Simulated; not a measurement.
# Li4Co2Sn2S8, r2SCAN: a self-consistent calculation at fixed positions

Program: an electronic-structure code (development build), plane waves with its own PAW datasets. The cell is strained, with displaced atoms. It was generated, and needn't be a real material.

## Input

Lengths are in Å, energies in eV and positions fractional. Keys for the starting density, mixing and convergence are left out.

```yaml
crystal:
  lattice:
    - [6.085836, -0.002063, 0.052327]
    - [-0.002185, 6.64202, -0.014935]
    - [0.067095, -0.017652, 7.697861]
  atoms:
    - { symbol: Li, position: [0.263516, 0.135328, 0.474665] }
    - { symbol: Li, position: [0.818407, 0.838294, 0.953764] }
    - { symbol: Li, position: [0.335795, 0.681893, 0.203559] }
    - { symbol: Li, position: [0.794086, 0.3272, 0.689708] }
    - { symbol: Co, position: [0.796625, 0.339338, 0.228593] }
    - { symbol: Co, position: [0.297976, 0.672431, 0.722844] }
    - { symbol: Sn, position: [0.296025, 0.158289, 0.980759] }
    - { symbol: Sn, position: [0.800184, 0.804895, 0.474589] }
    - { symbol: S, position: [0.461531, 0.333393, 0.201309] }
    - { symbol: S, position: [0.92269, 0.673519, 0.706824] }
    - { symbol: S, position: [0.885625, 0.179678, 0.952276] }
    - { symbol: S, position: [0.447596, 0.799493, 0.45298] }
    - { symbol: S, position: [0.433937, 0.797028, 0.966073] }
    - { symbol: S, position: [0.925678, 0.171052, 0.465524] }
    - { symbol: S, position: [0.401553, 0.338982, 0.705758] }
    - { symbol: S, position: [0.924326, 0.626768, 0.195292] }
kpoints:
  mp_grid: { grid: [3, 3, 3], shift: [0.0, 0.5, 0.5] }
magnetization:
  spin_polarized: false
scf:
  occupations: { method: fermi_dirac }
  lower_state_search: "off"
hamiltonian:
  pseudopotentials: { kind: paw }
  xc: r2scan
basis:
  ecutwfc: 500
```

## Result

- Free energy: -30415.7022 eV per cell, -1900.9814 eV per atom (its zero depends on the PAW datasets)
- Energy extrapolated to zero smearing: -30415.4225 eV per cell
- Valence electrons: 122
- k-points at the start of the run: 14
- Spin: not polarised

Electrons near each atom are the smooth valence density's integral over a sphere (radii in Å: Li 1.40, Co 1.39, Sn 1.40, S 1.32). The spheres may overlap, only waves up to 11 Å⁻¹ are summed, and the values aren't ionic charges.

| Atom | Electrons |
|---|---|
| Li 1 | 3.11 |
| Li 2 | 3.12 |
| Li 3 | 3.39 |
| Li 4 | 3.21 |
| Co 5 | 17.05 |
| Co 6 | 16.61 |
| Sn 7 | 12.30 |
| Sn 8 | 12.70 |
| S 9 | 5.59 |
| S 10 | 5.64 |
| S 11 | 5.33 |
| S 12 | 5.61 |
| S 13 | 5.44 |
| S 14 | 5.46 |
| S 15 | 5.36 |
| S 16 | 5.47 |

Long-wave Fourier components of the smooth valence density, as its integral over the cell times exp(-iG·r), in electrons:

| h k l | d, Å | Re | Im |
|---|---|---|---|
| 0 0 1 | 7.697 | -0.30 | -0.10 |
| 0 1 0 | 6.642 | -7.90 | 2.18 |
| 1 0 0 | 6.085 | -0.74 | 2.45 |
| 0 1 -1 | 5.040 | 21.2 | -20.2 |
| 0 1 1 | 5.017 | -18.5 | -16.3 |
| 1 0 1 | 4.814 | 21.7 | -18.5 |
| 1 0 -1 | 4.734 | -31.9 | -5.90 |
| 1 -1 0 | 4.488 | -7.47 | 0.98 |
| 1 1 0 | 4.486 | 7.78 | -6.62 |
| 1 -1 1 | 3.904 | -16.0 | -4.13 |
| 1 1 1 | 3.892 | -14.2 | -3.10 |
| 1 1 -1 | 3.859 | 11.2 | -9.98 |
| 1 -1 -1 | 3.851 | 7.30 | -12.5 |
| 0 0 2 | 3.849 | -6.90 | -4.93 |

This state isn't known to be the ground state.
